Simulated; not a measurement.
# Sc2Pt2, a composed functional: a self-consistent calculation at fixed positions

Program: an electronic-structure code (development build), plane waves with its own PAW datasets. The cell is strained, with displaced atoms. It was generated, and needn't be a real material.

## Input

Lengths are in Å, energies in eV and positions fractional. Keys for the starting density, mixing and convergence are left out.

```yaml
crystal:
  lattice:
    - [3.251465, -0.052136, -3.239881]
    - [-0.039618, 3.294401, 0.012519]
    - [3.269625, -0.027099, 3.25804]
  atoms:
    - { symbol: Sc, position: [0.007438, 0.490623, 0.481224] }
    - { symbol: Sc, position: [0.495999, 0.528779, 0.992407] }
    - { symbol: Pt, position: [0.006016, 0.016368, 0.000359] }
    - { symbol: Pt, position: [0.481225, 0.995711, 0.496165] }
kpoints:
  mp_grid: { grid: [4, 6, 4], shift: [0.5, 0.5, 0.5] }
magnetization:
  spin_polarized: false
scf:
  occupations: { method: fermi_dirac }
  lower_state_search: "off"
hamiltonian:
  pseudopotentials: { kind: paw }
  xc: { exchange: r2scan, correlation: pbesol }
basis:
  ecutwfc: 500
```

## Result

- Free energy: -29393.6769 eV per cell, -7348.4192 eV per atom (its zero depends on the PAW datasets)
- Energy extrapolated to zero smearing: -29393.6412 eV per cell
- Valence electrons: 58
- k-points at the start of the run: 48
- Spin: not polarised

Electrons near each atom are the smooth valence density's integral over a sphere (radii in Å: Sc 1.40, Pt 1.40). The spheres may overlap, only waves up to 11 Å⁻¹ are summed, and the values aren't ionic charges.

| Atom | Electrons |
|---|---|
| Sc 1 | 9.66 |
| Sc 2 | 9.64 |
| Pt 3 | 17.14 |
| Pt 4 | 17.14 |

Long-wave Fourier components of the smooth valence density, as its integral over the cell times exp(-iG·r), in electrons:

| h k l | d, Å | Re | Im |
|---|---|---|---|
| 0 0 1 | 4.615 | 0.05 | -0.98 |
| 1 0 0 | 4.589 | 0.09 | -2.86 |
| 0 1 0 | 3.294 | 10.2 | -0.07 |
| 1 0 1 | 3.260 | 9.98 | 0.22 |
| 1 0 -1 | 3.249 | 10.1 | 1.97 |
| 1 -1 0 | 2.705 | -0.08 | 1.57 |
| 0 1 -1 | 2.696 | 0.09 | -0.06 |
| 0 1 1 | 2.666 | -0.08 | 0.23 |
| 1 1 0 | 2.648 | -0.06 | -3.69 |
| 1 -1 1 | 2.345 | 26.0 | 2.75 |
| 1 -1 -1 | 2.322 | 25.6 | 0.78 |
| 0 0 2 | 2.308 | 25.5 | 1.94 |
| 1 1 -1 | 2.304 | 25.3 | -1.62 |
| 2 0 0 | 2.295 | 25.2 | 1.05 |

This state isn't known to be the ground state.
